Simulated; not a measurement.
# NaF6P, r2SCAN: a self-consistent calculation at fixed positions

Program: an electronic-structure code (development build), plane waves with its own PAW datasets. The cell is a known structure type with other elements put in, at an estimated volume, with no exact symmetry. It was generated, and needn't be a real material.

## Input

Lengths are in Å, energies in eV and positions fractional. Keys for the starting density, mixing and convergence are left out.

```yaml
crystal:
  lattice:
    - [0.0343494, 3.73619895, 3.75178728]
    - [3.68357239, -0.03948207, 3.82561874]
    - [3.71140725, 3.83786527, -0.06731692]
  atoms:
    - { symbol: Na, position: [0.52014, 0.486503, 0.489954] }
    - { symbol: F, position: [0.805074, 0.207596, 0.180058] }
    - { symbol: F, position: [0.222046, 0.775436, 0.204874] }
    - { symbol: F, position: [0.215275, 0.802945, 0.795945] }
    - { symbol: F, position: [0.792788, 0.186525, 0.817107] }
    - { symbol: F, position: [0.185875, 0.199167, 0.805889] }
    - { symbol: F, position: [0.801355, 0.802129, 0.198056] }
    - { symbol: P, position: [0.003157, 0.990987, 0.007021] }
kpoints:
  mp_grid: { grid: [4, 4, 4], shift: [0.0, 0.5, 0.0] }
magnetization:
  spin_polarized: false
scf:
  occupations: { method: gaussian, width: 0.2192 }
  lower_state_search: "off"
hamiltonian:
  pseudopotentials: { kind: paw }
  xc: r2scan
basis:
  ecutwfc: 500
```

## Result

- Free energy: -7110.1222 eV per cell, -888.7653 eV per atom (its zero depends on the PAW datasets)
- Energy extrapolated to zero smearing: -7110.1222 eV per cell
- Valence electrons: 56
- k-points at the start of the run: 32
- Spin: not polarised

Electrons near each atom are the smooth valence density's integral over a sphere (radii in Å: Na 1.40, F 0.96, P 1.39). The spheres may overlap, only waves up to 11 Å⁻¹ are summed, and the values aren't ionic charges.

| Atom | Electrons |
|---|---|
| Na 1 | 8.36 |
| F 2 | 7.07 |
| F 3 | 6.92 |
| F 4 | 7.02 |
| F 5 | 7.00 |
| F 6 | 7.01 |
| F 7 | 7.00 |
| P 8 | 15.35 |

Long-wave Fourier components of the smooth valence density, as its integral over the cell times exp(-iG·r), in electrons:

| h k l | d, Å | Re | Im |
|---|---|---|---|
| 0 0 1 | 4.425 | 8.15 | -0.56 |
| 0 1 0 | 4.381 | 6.29 | -0.24 |
| 1 1 1 | 4.325 | 7.68 | -0.16 |
| 1 0 0 | 4.271 | 5.79 | 0.70 |
| 1 1 0 | 3.820 | 24.1 | -0.85 |
| 1 0 1 | 3.804 | 23.4 | 1.07 |
| 0 1 1 | 3.680 | 23.6 | 1.09 |
| 0 1 -1 | 2.747 | 1.37 | -2.55 |
| 1 1 2 | 2.667 | 1.92 | 0.74 |
| 1 2 1 | 2.653 | 1.52 | 2.25 |
| 1 0 -1 | 2.647 | 1.48 | -0.22 |
| 2 1 1 | 2.647 | 0.84 | -1.66 |
| 1 -1 0 | 2.623 | 0.01 | 0.80 |
| 1 0 2 | 2.322 | -5.63 | 1.68 |

This state isn't known to be the ground state.
